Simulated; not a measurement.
# CuO2Ca2Br2, PBE +U: a self-consistent calculation at fixed positions

Program: an electronic-structure code (development build), plane waves with its own PAW datasets. The cell is a known structure type with other elements put in, then strained and with its atoms displaced. It was generated, and needn't be a real material.

## Input

Lengths are in Å, energies in eV and positions fractional. Keys for the starting density, mixing and convergence are left out.

```yaml
crystal:
  lattice:
    - [-0.000706, 4.103953, -0.076833]
    - [3.986298, -0.000706, -0.00878]
    - [2.009802, 2.20043, -7.731015]
  atoms:
    - { symbol: Cu, position: [0.028912, 0.986056, 0.995437] }
    - { symbol: O, position: [0.486682, 0.003638, 0.007473] }
    - { symbol: O, position: [0.004442, 0.532883, 0.994807] }
    - { symbol: Ca, position: [0.349966, 0.363975, 0.214195] }
    - { symbol: Ca, position: [0.600642, 0.589801, 0.790478] }
    - { symbol: Br, position: [0.215139, 0.161168, 0.646738] }
    - { symbol: Br, position: [0.814518, 0.820677, 0.369919] }
kpoints:
  mp_grid: { grid: [5, 5, 3], shift: [0.5, 0.0, 0.5] }
magnetization:
  spin_polarized: true
scf:
  occupations: { method: fermi_dirac }
hamiltonian:
  pseudopotentials: { kind: paw }
  xc: pbe
  hubbard:
    projectors: all-electron-ortho-atomic
    sites: [{ species: Cu, l: d, u_eff: 3.54 }]
basis:
  ecutwfc: 420
```

## Result

- Free energy: -16966.8682 eV per cell, -2423.8383 eV per atom (its zero depends on the PAW datasets)
- Energy extrapolated to zero smearing: -16966.8508 eV per cell
- Valence electrons: 65
- k-points at the start of the run: 38
- Spin: collinear, with every site's spin moment under 0.01 μB

Electrons near each atom are the smooth valence density's integral over a sphere (radii in Å: Cu 1.40, O 0.95, Ca 1.40, Br 1.40). The spheres may overlap, only waves up to 11 Å⁻¹ are summed, and the values aren't ionic charges.

| Atom | Electrons |
|---|---|
| Cu 1 | 19.08 |
| O 2 | 5.60 |
| O 3 | 5.63 |
| Ca 4 | 8.39 |
| Ca 5 | 8.41 |
| Br 6 | 6.17 |
| Br 7 | 6.15 |

Eigenvalues of the Hubbard occupation matrices (spin up; spin down):

- Cu 1 3d: 0.79 0.98 0.99 1.00 1.00; 0.79 0.98 0.99 1.00 1.00

Long-wave Fourier components of the smooth valence density, as its integral over the cell times exp(-iG·r), in electrons:

| h k l | d, Å | Re | Im |
|---|---|---|---|
| 0 0 1 | 7.684 | 26.0 | 0.79 |
| 1 0 1 | 4.001 | 8.81 | -4.95 |
| 1 0 0 | 3.926 | 8.90 | -5.21 |
| 0 1 1 | 3.863 | 8.05 | 0.94 |
| 0 1 0 | 3.854 | 9.88 | 1.08 |
| 0 0 2 | 3.842 | 12.9 | 1.26 |
| 1 0 2 | 3.263 | 11.9 | 0.15 |
| 0 1 2 | 3.153 | 13.0 | 3.03 |
| 1 0 -1 | 3.144 | 14.6 | -2.69 |
| 0 1 -1 | 3.139 | 13.9 | 2.26 |
| 1 -1 0 | 2.859 | 20.8 | -5.69 |
| 1 1 1 | 2.858 | 20.9 | 2.42 |
| 1 1 2 | 2.705 | 6.63 | 1.84 |
| 1 -1 1 | 2.700 | 6.12 | -3.99 |

This state isn't known to be the ground state.
